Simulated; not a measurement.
# Se8Os4Lu4, PBE: a self-consistent calculation at fixed positions

Program: an electronic-structure code (development build), plane waves with its own PAW datasets. The cell is a known structure type with other elements put in, then strained and with its atoms displaced. It was generated, and needn't be a real material.

## Input

Lengths are in Å, energies in eV and positions fractional. Keys for the starting density, mixing and convergence are left out.

```yaml
crystal:
  lattice:
    - [6.528083, -0.006574, -0.183357]
    - [-0.013176, 13.635435, -0.031367]
    - [-0.1114, -0.009508, 4.108676]
  atoms:
    - { symbol: Se, position: [0.083167, 0.228467, 0.720045] }
    - { symbol: Se, position: [0.421815, 0.774125, 0.219911] }
    - { symbol: Se, position: [0.584732, 0.275447, 0.257908] }
    - { symbol: Se, position: [0.914723, 0.725788, 0.761198] }
    - { symbol: Os, position: [0.304394, 0.379278, 0.004424] }
    - { symbol: Os, position: [0.204359, 0.621357, 0.507294] }
    - { symbol: Os, position: [0.795473, 0.125298, 0.98879] }
    - { symbol: Os, position: [0.693858, 0.880073, 0.500023] }
    - { symbol: Se, position: [0.486091, 0.026661, 0.744243] }
    - { symbol: Se, position: [0.008003, 0.968993, 0.23699] }
    - { symbol: Se, position: [0.98128, 0.476602, 0.275517] }
    - { symbol: Se, position: [0.52318, 0.524996, 0.763711] }
    - { symbol: Lu, position: [0.287143, 0.131893, 0.242035] }
    - { symbol: Lu, position: [0.209416, 0.870705, 0.720318] }
    - { symbol: Lu, position: [0.798385, 0.369856, 0.772216] }
    - { symbol: Lu, position: [0.707708, 0.626858, 0.269522] }
kpoints:
  mp_grid: { grid: [3, 2, 5], shift: [0.5, 0.0, 0.0] }
magnetization:
  spin_polarized: false
scf:
  occupations: { method: fermi_dirac }
  lower_state_search: "off"
hamiltonian:
  pseudopotentials: { kind: paw }
  xc: pbe
basis:
  ecutwfc: 420
```

## Result

- Free energy: -148223.4917 eV per cell, -9263.9682 eV per atom (its zero depends on the PAW datasets)
- Energy extrapolated to zero smearing: -148223.2176 eV per cell
- Valence electrons: 292
- k-points at the start of the run: 16
- Spin: not polarised

Electrons near each atom are the smooth valence density's integral over a sphere (radii in Å: Se 1.40, Os 1.40, Lu 1.40). The spheres may overlap, only waves up to 11 Å⁻¹ are summed, and the values aren't ionic charges.

| Atom | Electrons |
|---|---|
| Se 1 | 15.15 |
| Se 2 | 15.15 |
| Se 3 | 15.18 |
| Se 4 | 15.12 |
| Os 5 | 14.50 |
| Os 6 | 14.50 |
| Os 7 | 14.49 |
| Os 8 | 14.53 |
| Se 9 | 15.17 |
| Se 10 | 15.12 |
| Se 11 | 15.17 |
| Se 12 | 15.19 |
| Lu 13 | 22.88 |
| Lu 14 | 22.90 |
| Lu 15 | 22.93 |
| Lu 16 | 22.94 |

Long-wave Fourier components of the smooth valence density, as its integral over the cell times exp(-iG·r), in electrons:

| h k l | d, Å | Re | Im |
|---|---|---|---|
| 0 1 0 | 13.635 | -1.23 | -0.39 |
| 0 2 0 | 6.818 | -3.62 | 1.13 |
| 1 0 0 | 6.521 | -0.47 | 1.99 |
| 1 -1 0 | 5.888 | -0.45 | -30.1 |
| 1 1 0 | 5.878 | -0.60 | -31.9 |
| 1 -2 0 | 4.717 | -0.85 | -8.10 |
| 1 2 0 | 4.707 | -0.21 | 11.6 |
| 0 3 0 | 4.545 | -1.80 | 3.94 |
| 0 0 1 | 4.104 | -2.49 | 0.80 |
| 0 1 -1 | 3.935 | -0.96 | -32.0 |
| 0 1 1 | 3.925 | -0.81 | -30.7 |
| 1 -3 0 | 3.732 | 0.72 | 33.5 |
| 1 3 0 | 3.725 | -0.57 | 36.3 |
| 1 0 -1 | 3.563 | -3.55 | -10.4 |

This state isn't known to be the ground state.
